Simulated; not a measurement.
# KIn3Ge2S8, r2SCAN: a self-consistent calculation at fixed positions

Program: an electronic-structure code (development build), plane waves with its own PAW datasets. The cell is disordered. It was generated, and needn't be a real material.

## Input

Lengths are in Å, energies in eV and positions fractional. Keys for the starting density, mixing and convergence are left out.

```yaml
crystal:
  lattice:
    - [6.574262, 0.433952, -0.356115]
    - [-0.981009, 6.657069, 0.850728]
    - [-0.50544, -0.659029, 7.609174]
  atoms:
    - { symbol: K, position: [0.144108, 0.766684, 0.886134] }
    - { symbol: In, position: [0.521877, 0.260299, 0.469342] }
    - { symbol: In, position: [0.910436, 0.008209, 0.196809] }
    - { symbol: In, position: [0.740112, 0.801299, 0.529695] }
    - { symbol: Ge, position: [0.650534, 0.006698, 0.846228] }
    - { symbol: Ge, position: [0.940733, 0.226831, 0.649797] }
    - { symbol: S, position: [0.168141, 0.367537, 0.147678] }
    - { symbol: S, position: [0.668215, 0.484574, 0.785929] }
    - { symbol: S, position: [0.58474, 0.254052, 0.104063] }
    - { symbol: S, position: [0.314737, 0.290957, 0.830995] }
    - { symbol: S, position: [0.205491, 0.947262, 0.494064] }
    - { symbol: S, position: [0.43752, 0.921233, 0.245812] }
    - { symbol: S, position: [0.58638, 0.637037, 0.096309] }
    - { symbol: S, position: [0.250068, 0.565687, 0.48874] }
kpoints:
  mp_grid: { grid: [3, 3, 3], shift: [0.0, 0.5, 0.0] }
magnetization:
  spin_polarized: false
scf:
  occupations: { method: fermi_dirac, width: 0.0584 }
  lower_state_search: "off"
hamiltonian:
  pseudopotentials: { kind: paw }
  xc: r2scan
basis:
  ecutwfc: 500
```

## Result

- Free energy: -34225.4023 eV per cell, -2444.6716 eV per atom (its zero depends on the PAW datasets)
- Energy extrapolated to zero smearing: -34225.3527 eV per cell
- Valence electrons: 124
- k-points at the start of the run: 14
- Spin: not polarised

Electrons near each atom are the smooth valence density's integral over a sphere (radii in Å: K 1.40, In 1.40, Ge 1.40, S 1.32). The spheres may overlap, only waves up to 11 Å⁻¹ are summed, and the values aren't ionic charges.

| Atom | Electrons |
|---|---|
| K 1 | 7.84 |
| In 2 | 11.25 |
| In 3 | 11.27 |
| In 4 | 11.28 |
| Ge 5 | 12.52 |
| Ge 6 | 12.50 |
| S 7 | 4.97 |
| S 8 | 5.08 |
| S 9 | 5.10 |
| S 10 | 5.04 |
| S 11 | 5.12 |
| S 12 | 5.09 |
| S 13 | 5.01 |
| S 14 | 4.98 |

Long-wave Fourier components of the smooth valence density, as its integral over the cell times exp(-iG·r), in electrons:

| h k l | d, Å | Re | Im |
|---|---|---|---|
| 0 0 1 | 7.588 | -8.25 | 8.73 |
| 0 1 0 | 6.752 | 20.8 | -10.9 |
| 1 0 0 | 6.525 | -6.97 | 16.2 |
| 1 0 -1 | 5.274 | 5.98 | -4.71 |
| 0 1 1 | 5.146 | 5.33 | 1.78 |
| 0 1 -1 | 4.948 | -2.88 | 6.33 |
| 1 -1 0 | 4.894 | 5.28 | 12.8 |
| 1 0 1 | 4.675 | -8.11 | 0.54 |
| 1 1 0 | 4.513 | 5.33 | 16.7 |
| 1 -1 -1 | 4.357 | -0.92 | 12.1 |
| 1 1 -1 | 3.981 | -0.31 | 7.03 |
| 1 -1 1 | 3.905 | -9.68 | -6.63 |
| 0 0 2 | 3.794 | 2.87 | -4.84 |
| 1 1 1 | 3.784 | 4.23 | -0.02 |

This state isn't known to be the ground state.
